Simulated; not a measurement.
# Ge2Zn2Si4, r2SCAN: a self-consistent calculation at fixed positions

Program: an electronic-structure code (development build), plane waves with its own PAW datasets. The cell is a known structure type with other elements put in, at an estimated volume. It was generated, and needn't be a real material.

## Input

Lengths are in Å, energies in eV and positions fractional. Keys for the starting density, mixing and convergence are left out.

```yaml
crystal:
  lattice:
    - [0.0, 5.383794, 0.0]
    - [5.383794, 0.0, 0.0]
    - [2.691897, 2.691897, -5.304911]
  atoms:
    - { symbol: Ge, position: [0.5, 0.5, 0.0] }
    - { symbol: Ge, position: [0.25, 0.75, 0.5] }
    - { symbol: Zn, position: [0.0, 0.0, 0.0] }
    - { symbol: Zn, position: [0.75, 0.25, 0.5] }
    - { symbol: Si, position: [0.375, 0.389, 0.75] }
    - { symbol: Si, position: [0.611, 0.125, 0.25] }
    - { symbol: Si, position: [0.875, 0.861, 0.75] }
    - { symbol: Si, position: [0.139, 0.625, 0.25] }
kpoints:
  mp_grid: { grid: [4, 4, 4], shift: [0.0, 0.0, 0.5] }
magnetization:
  spin_polarized: false
scf:
  occupations: { method: fermi_dirac }
  lower_state_search: "off"
hamiltonian:
  pseudopotentials: { kind: paw }
  xc: r2scan
basis:
  ecutwfc: 500
```

## Result

- Free energy: -17809.7703 eV per cell, -2226.2213 eV per atom (its zero depends on the PAW datasets)
- Energy extrapolated to zero smearing: -17809.7230 eV per cell
- Valence electrons: 68
- k-points at the start of the run: 11
- Spin: not polarised

Electrons near each atom are the smooth valence density's integral over a sphere (radii in Å: Ge 1.40, Zn 1.40, Si 1.40). The spheres may overlap, only waves up to 11 Å⁻¹ are summed, and the values aren't ionic charges.

| Atom | Electrons |
|---|---|
| Ge 1 | 13.56 |
| Ge 2 | 13.56 |
| Zn 3 | 11.63 |
| Zn 4 | 11.63 |
| Si 5 | 3.49 |
| Si 6 | 3.49 |
| Si 7 | 3.49 |
| Si 8 | 3.49 |

Long-wave Fourier components of the smooth valence density, as its integral over the cell times exp(-iG·r), in electrons:

| h k l | d, Å | Re | Im |
|---|---|---|---|
| 0 1 0 | 4.801 | -1.89 | 1.89 |
| 0 1 1 | 4.801 | -1.89 | -1.89 |
| 1 0 0 | 4.801 | -1.89 | -1.89 |
| 1 0 1 | 4.801 | -1.89 | 1.89 |
| 1 1 0 | 3.093 | 36.9 | 4.59 |
| 1 1 2 | 3.093 | 36.9 | -4.59 |
| 1 -1 1 | 3.093 | 36.9 | 4.59 |
| 1 -1 -1 | 3.093 | 36.9 | -4.59 |
| 0 1 2 | 2.956 | -1.16 | 1.16 |
| 0 1 -1 | 2.956 | -1.16 | -1.16 |
| 1 0 2 | 2.956 | -1.16 | -1.16 |
| 1 0 -1 | 2.956 | -1.16 | 1.16 |
| 0 2 1 | 2.692 | 31.0 | 0.00 |
| 2 0 1 | 2.692 | 31.0 | 0.00 |

This state isn't known to be the ground state.
